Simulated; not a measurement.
# Cr2O2Cl2, HSE06: a self-consistent calculation at fixed positions

Program: an electronic-structure code (development build), plane waves with its own PAW datasets. The cell is a known structure type with other elements put in, then strained and with its atoms displaced. It was generated, and needn't be a real material.

## Input

Lengths are in Å, energies in eV and positions fractional. Keys for the starting density, mixing and convergence are left out.

```yaml
crystal:
  lattice:
    - [3.734848, 0.030013, 0.026245]
    - [0.02993, 3.659636, -0.032949]
    - [0.055608, -0.070006, 7.807344]
  atoms:
    - { symbol: Cr, position: [0.979182, 0.508686, 0.067341], spin: 3.0 }
    - { symbol: Cr, position: [0.502675, 0.984209, 0.931305], spin: -3.0 }
    - { symbol: O, position: [0.99632, 0.999445, 0.940815], spin: 0.0 }
    - { symbol: O, position: [0.491924, 0.511858, 0.059905], spin: 0.0 }
    - { symbol: Cl, position: [0.000616, 0.015661, 0.29005], spin: 0.0 }
    - { symbol: Cl, position: [0.495365, 0.512664, 0.703078], spin: 0.0 }
kpoints:
  mp_grid: { grid: [5, 5, 3], shift: [0, 0, 0] }
magnetization:
  spin_polarized: true
scf:
  occupations: { method: fermi_dirac }
hamiltonian:
  pseudopotentials: { kind: paw }
  xc: hse06
basis:
  ecutwfc: 420
```

## Result

- Free energy: -10052.4777 eV per cell, -1675.4129 eV per atom (its zero depends on the PAW datasets)
- Energy extrapolated to zero smearing: -10052.4777 eV per cell
- Valence electrons: 54
- k-points at the start of the run: 38
- Spin: collinear
- Total spin moment of the cell: about 0.0 μB

Electrons near each atom are the smooth valence density's integral over a sphere (radii in Å: Cr 1.40, O 0.95, Cl 1.28). The spheres may overlap, only waves up to 11 Å⁻¹ are summed, and the values aren't ionic charges. The spin moments are the program's own, from other spheres that don't overlap.

| Atom | Electrons | Spin moment, μB |
|---|---|---|
| Cr 1 | 13.87 | 2.30 |
| Cr 2 | 13.85 | -2.33 |
| O 3 | 5.86 | -0.07 |
| O 4 | 5.86 | 0.07 |
| Cl 5 | 6.19 | -0.08 |
| Cl 6 | 6.19 | 0.08 |

Long-wave Fourier components of the smooth valence density, as its integral over the cell times exp(-iG·r), in electrons:

| h k l | d, Å | Re | Im |
|---|---|---|---|
| 0 0 1 | 7.806 | 30.7 | 0.01 |
| 0 0 2 | 3.903 | 13.3 | -0.27 |
| 1 0 0 | 3.734 | -0.08 | 1.25 |
| 0 1 0 | 3.659 | -0.03 | 1.93 |
| 1 0 1 | 3.388 | 0.57 | -11.2 |
| 1 0 -1 | 3.350 | -0.28 | 13.5 |
| 0 1 -1 | 3.336 | 0.89 | -2.11 |
| 0 1 1 | 3.290 | -0.64 | 5.62 |
| 1 0 2 | 2.718 | 0.44 | -3.50 |
| 0 1 -2 | 2.694 | -0.40 | -20.4 |
| 1 0 -2 | 2.679 | -0.51 | 5.22 |
| 0 1 2 | 2.646 | -0.05 | 22.4 |
| 1 1 0 | 2.635 | -2.93 | -1.79 |
| 0 0 3 | 2.602 | 12.2 | 0.29 |

This state isn't known to be the ground state. A hybrid can settle in a wrong state on a partly filled d or f shell, so these values are doubtful.
